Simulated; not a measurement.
# Ag2S4Mn2, a composed functional: a self-consistent calculation at fixed positions

Program: an electronic-structure code (development build), plane waves with its own PAW datasets. The cell is a known structure type with other elements put in, at an estimated volume. It was generated, and needn't be a real material.

## Input

Lengths are in Å, energies in eV and positions fractional. Keys for the starting density, mixing and convergence are left out.

```yaml
crystal:
  lattice:
    - [0.0, 5.71319911, 0.0]
    - [5.71319911, 0.0, 0.0]
    - [2.85659955, 2.85659955, -5.19840593]
  atoms:
    - { symbol: Ag, position: [0.0, 0.0, 0.0] }
    - { symbol: Ag, position: [0.75, 0.25, 0.5] }
    - { symbol: S, position: [0.375, 0.415, 0.75] }
    - { symbol: S, position: [0.585, 0.125, 0.25] }
    - { symbol: S, position: [0.875, 0.835, 0.75] }
    - { symbol: S, position: [0.165, 0.625, 0.25] }
    - { symbol: Mn, position: [0.5, 0.5, 0.0] }
    - { symbol: Mn, position: [0.25, 0.75, 0.5] }
kpoints:
  mp_grid: { grid: [4, 4, 4], shift: [0.0, 0.0, 0.0] }
magnetization:
  spin_polarized: false
scf:
  occupations: { method: gaussian, width: 0.0489 }
  lower_state_search: "off"
hamiltonian:
  pseudopotentials: { kind: paw }
  xc: { exchange: { b88: 0.48, pbe: 0.52 }, correlation: lyp }
basis:
  ecutwfc: 420
```

## Result

- Free energy: -26618.9297 eV per cell, -3327.3662 eV per atom (its zero depends on the PAW datasets)
- Energy extrapolated to zero smearing: -26618.9226 eV per cell
- Valence electrons: 92
- k-points at the start of the run: 13
- Spin: not polarised

Electrons near each atom are the smooth valence density's integral over a sphere (radii in Å: Ag 1.40, S 1.32, Mn 1.40). The spheres may overlap, only waves up to 11 Å⁻¹ are summed, and the values aren't ionic charges.

| Atom | Electrons |
|---|---|
| Ag 1 | 18.03 |
| Ag 2 | 18.03 |
| S 3 | 5.42 |
| S 4 | 5.42 |
| S 5 | 5.42 |
| S 6 | 5.42 |
| Mn 7 | 14.66 |
| Mn 8 | 14.66 |

Long-wave Fourier components of the smooth valence density, as its integral over the cell times exp(-iG·r), in electrons:

| h k l | d, Å | Re | Im |
|---|---|---|---|
| 0 1 0 | 5.007 | 1.70 | -1.70 |
| 0 1 1 | 5.007 | 1.70 | 1.70 |
| 1 0 0 | 5.007 | 1.70 | 1.70 |
| 1 0 1 | 5.007 | 1.70 | -1.70 |
| 1 1 2 | 3.190 | 47.8 | -11.2 |
| 1 1 0 | 3.190 | 47.8 | 11.2 |
| 1 -1 1 | 3.190 | 47.8 | 11.2 |
| 1 -1 -1 | 3.190 | 47.8 | -11.2 |
| 0 1 2 | 2.963 | 3.15 | -3.15 |
| 1 0 2 | 2.963 | 3.15 | 3.15 |
| 0 1 -1 | 2.963 | 3.15 | 3.15 |
| 1 0 -1 | 2.963 | 3.15 | -3.15 |
| 0 2 1 | 2.857 | 35.6 | 0.00 |
| 2 0 1 | 2.857 | 35.6 | 0.00 |

This state isn't known to be the ground state.
